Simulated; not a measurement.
# I4Bi4, LDA: a self-consistent calculation at fixed positions

Program: an electronic-structure code (development build), plane waves with its own PAW datasets. The cell is strained, with displaced atoms. It was generated, and needn't be a real material.

## Input

Lengths are in Å, energies in eV and positions fractional. Keys for the starting density, mixing and convergence are left out.

```yaml
crystal:
  lattice:
    - [0.032216, 4.394147, 0.006064]
    - [7.41497, -2.144764, -0.028056]
    - [3.361175, 0.009745, -9.99126]
  atoms:
    - { symbol: I, position: [0.807754, 0.678254, 0.628884] }
    - { symbol: I, position: [0.163577, 0.250655, 0.406376] }
    - { symbol: Bi, position: [0.217318, 0.406325, 0.702732] }
    - { symbol: Bi, position: [0.741822, 0.615621, 0.28634] }
    - { symbol: Bi, position: [0.844253, 0.639527, 0.037514] }
    - { symbol: Bi, position: [0.107646, 0.402069, 0.027093] }
    - { symbol: I, position: [0.380633, 0.038244, 0.7785] }
    - { symbol: I, position: [0.387526, 0.922086, 0.212158] }
kpoints:
  mp_grid: { grid: [4, 3, 2], shift: [0.5, 0.0, 0.0] }
magnetization:
  spin_polarized: false
scf:
  occupations: { method: cold, width: 0.0337 }
  lower_state_search: "off"
hamiltonian:
  pseudopotentials: { kind: paw }
  xc: lda
basis:
  ecutwfc: 420
```

## Result

- Free energy: -77765.4150 eV per cell, -9720.6769 eV per atom (its zero depends on the PAW datasets)
- Energy extrapolated to zero smearing: -77765.4150 eV per cell
- Valence electrons: 128
- k-points at the start of the run: 12
- Spin: not polarised

Electrons near each atom are the smooth valence density's integral over a sphere (radii in Å: I 1.40, Bi 1.40). The spheres may overlap, only waves up to 11 Å⁻¹ are summed, and the values aren't ionic charges.

| Atom | Electrons |
|---|---|
| I 1 | 15.10 |
| I 2 | 15.03 |
| Bi 3 | 12.72 |
| Bi 4 | 12.81 |
| Bi 5 | 13.18 |
| Bi 6 | 12.99 |
| I 7 | 15.05 |
| I 8 | 15.05 |

Long-wave Fourier components of the smooth valence density, as the integral over the cell of the density times exp(-iG·r), in electrons:

| h k l | d, Å | Re | Im |
|---|---|---|---|
| 0 0 1 | 9.980 | 2.34 | -2.94 |
| 0 1 0 | 7.035 | -17.9 | 5.82 |
| 0 1 1 | 6.889 | 5.58 | 6.48 |
| 0 1 -1 | 5.037 | -9.67 | 6.48 |
| 0 0 2 | 4.990 | -19.0 | -12.8 |
| 0 1 2 | 4.878 | 1.09 | 4.58 |
| 1 0 0 | 4.212 | 7.69 | -13.6 |
| 1 -1 0 | 4.177 | 11.4 | -13.7 |
| 1 0 1 | 4.017 | 6.99 | -0.38 |
| 1 -1 -1 | 3.995 | -22.5 | -4.48 |
| 1 0 -1 | 3.756 | -5.39 | 0.28 |
| 1 -1 1 | 3.725 | -19.2 | -0.63 |
| 0 2 1 | 3.713 | 22.0 | 14.5 |
| 0 1 -2 | 3.564 | -39.6 | -17.9 |

This state isn't known to be the ground state.
